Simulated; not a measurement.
# Cu3BaS4, a composed functional: a self-consistent calculation at fixed positions

Program: an electronic-structure code (development build), plane waves with its own PAW datasets. The cell is a known structure type with other elements put in, then strained and with its atoms displaced. It was generated, and needn't be a real material.

## Input

Lengths are in Å, energies in eV and positions fractional. Keys for the starting density, mixing and convergence are left out.

```yaml
crystal:
  lattice:
    - [-0.002578, 5.396421, -0.116953]
    - [5.415291, -0.002578, 0.039351]
    - [2.667064, 2.813701, -5.523587]
  atoms:
    - { symbol: Cu, position: [0.480328, 0.47658, 0.991486] }
    - { symbol: Cu, position: [0.772734, 0.270817, 0.477019] }
    - { symbol: Cu, position: [0.278255, 0.761386, 0.481687] }
    - { symbol: Ba, position: [0.02331, 0.008679, 0.963383] }
    - { symbol: S, position: [0.419972, 0.411313, 0.701865] }
    - { symbol: S, position: [0.611896, 0.116066, 0.252746] }
    - { symbol: S, position: [0.889589, 0.874875, 0.713911] }
    - { symbol: S, position: [0.124827, 0.616012, 0.276413] }
kpoints:
  mp_grid: { grid: [4, 4, 4], shift: [0.0, 0.5, 0.0] }
magnetization:
  spin_polarized: false
scf:
  occupations: { method: fermi_dirac, width: 0.0929 }
  lower_state_search: "off"
hamiltonian:
  pseudopotentials: { kind: paw }
  xc: { exchange: r2scan, correlation: pbesol }
basis:
  ecutwfc: 500
```

## Result

- Free energy: -29517.9046 eV per cell, -3689.7381 eV per atom (its zero depends on the PAW datasets)
- Energy extrapolated to zero smearing: -29517.7794 eV per cell
- Valence electrons: 91
- k-points at the start of the run: 32
- Spin: not polarised

Electrons near each atom are the smooth valence density's integral over a sphere (radii in Å: Cu 1.40, Ba 1.40, S 1.32). The spheres may overlap, only waves up to 11 Å⁻¹ are summed, and the values aren't ionic charges.

| Atom | Electrons |
|---|---|
| Cu 1 | 18.44 |
| Cu 2 | 18.73 |
| Cu 3 | 18.93 |
| Ba 4 | 7.85 |
| S 5 | 5.59 |
| S 6 | 5.58 |
| S 7 | 5.52 |
| S 8 | 5.54 |

Long-wave Fourier components of the smooth valence density, as its integral over the cell times exp(-iG·r), in electrons:

| h k l | d, Å | Re | Im |
|---|---|---|---|
| 0 0 1 | 5.481 | -13.6 | -2.26 |
| 1 0 1 | 4.923 | -10.2 | -2.10 |
| 0 1 0 | 4.883 | -11.9 | -1.93 |
| 0 1 1 | 4.827 | -9.74 | -3.26 |
| 1 0 0 | 4.758 | -11.8 | -2.45 |
| 1 -1 0 | 3.822 | -10.7 | 0.59 |
| 1 1 1 | 3.820 | -11.3 | 9.71 |
| 1 -1 1 | 3.196 | 48.0 | 14.7 |
| 1 1 2 | 3.164 | 48.0 | -4.91 |
| 1 1 0 | 3.105 | 47.4 | 6.48 |
| 1 0 2 | 3.087 | -11.3 | -1.80 |
| 1 -1 -1 | 3.077 | 45.5 | -18.6 |
| 0 1 -1 | 3.049 | -8.79 | -2.56 |
| 0 1 2 | 3.009 | -11.3 | -2.87 |

This state isn't known to be the ground state.
